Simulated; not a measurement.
# O8H2Hg2, PBE: a self-consistent calculation at fixed positions

Program: an electronic-structure code (development build), plane waves with its own PAW datasets. The cell is a known structure type with other elements put in, at an estimated volume. It was generated, and needn't be a real material.

## Input

Lengths are in Å, energies in eV and positions fractional. Keys for the starting density, mixing and convergence are left out.

```yaml
crystal:
  lattice:
    - [0.0, 5.796173, 0.0]
    - [5.39987, -2.898087, 0.0]
    - [1.869728, 0.0, -4.565671]
  atoms:
    - { symbol: O, position: [0.1888, 0.1964, 0.968] }
    - { symbol: O, position: [0.9924, 0.8036, 0.532] }
    - { symbol: O, position: [0.8112, 0.8036, 0.032] }
    - { symbol: O, position: [0.0076, 0.1964, 0.468] }
    - { symbol: O, position: [0.4782, 0.2282, 0.5312] }
    - { symbol: O, position: [0.25, 0.7718, 0.9688] }
    - { symbol: O, position: [0.5218, 0.7718, 0.4688] }
    - { symbol: O, position: [0.75, 0.2282, 0.0312] }
    - { symbol: H, position: [0.18801, 0.0, 0.75] }
    - { symbol: H, position: [0.81199, 0.0, 0.25] }
    - { symbol: Hg, position: [0.5, 0.5, 0.0] }
    - { symbol: Hg, position: [0.0, 0.5, 0.5] }
kpoints:
  mp_grid: { grid: [4, 4, 4], shift: [0.0, 0.0, 0.0] }
magnetization:
  spin_polarized: false
scf:
  occupations: { method: tetrahedron }
  lower_state_search: "off"
hamiltonian:
  pseudopotentials: { kind: paw }
  xc: pbe
basis:
  ecutwfc: 420
```

## Result

- Free energy: -32163.8213 eV per cell, -2680.3184 eV per atom (its zero depends on the PAW datasets)
- Valence electrons: 90
- k-points at the start of the run: 24
- Spin: not polarised

Electrons near each atom are the smooth valence density's integral over a sphere (radii in Å: O 0.95, H 0.66, Hg 1.40). The spheres may overlap, only waves up to 11 Å⁻¹ are summed, and the values aren't ionic charges.

| Atom | Electrons |
|---|---|
| O 1 | 5.38 |
| O 2 | 5.38 |
| O 3 | 5.38 |
| O 4 | 5.38 |
| O 5 | 5.21 |
| O 6 | 5.21 |
| O 7 | 5.21 |
| O 8 | 5.21 |
| H 9 | 0.37 |
| H 10 | 0.37 |
| Hg 11 | 18.71 |
| Hg 12 | 18.71 |

Long-wave Fourier components of the smooth valence density, as its integral over the cell times exp(-iG·r), in electrons:

| h k l | d, Å | Re | Im |
|---|---|---|---|
| 1 0 0 | 5.014 | 4.61 | 0.00 |
| 1 -1 0 | 5.014 | 4.61 | 0.00 |
| 0 1 0 | 4.997 | -21.3 | 0.00 |
| 1 0 1 | 3.749 | -20.3 | 0.00 |
| 1 -1 -1 | 3.749 | 20.3 | 0.00 |
| 1 0 -1 | 3.095 | -26.4 | 0.00 |
| 1 -1 1 | 3.095 | 26.4 | 0.00 |
| 1 1 1 | 2.911 | 24.8 | 0.00 |
| 1 -2 -1 | 2.911 | -24.8 | 0.00 |
| 2 -1 0 | 2.898 | -19.9 | 0.00 |
| 1 1 0 | 2.888 | 2.39 | 0.00 |
| 1 -2 0 | 2.888 | 2.39 | 0.00 |
| 2 0 0 | 2.507 | 22.1 | 0.00 |
| 2 -2 0 | 2.507 | 22.1 | 0.00 |

This state isn't known to be the ground state.
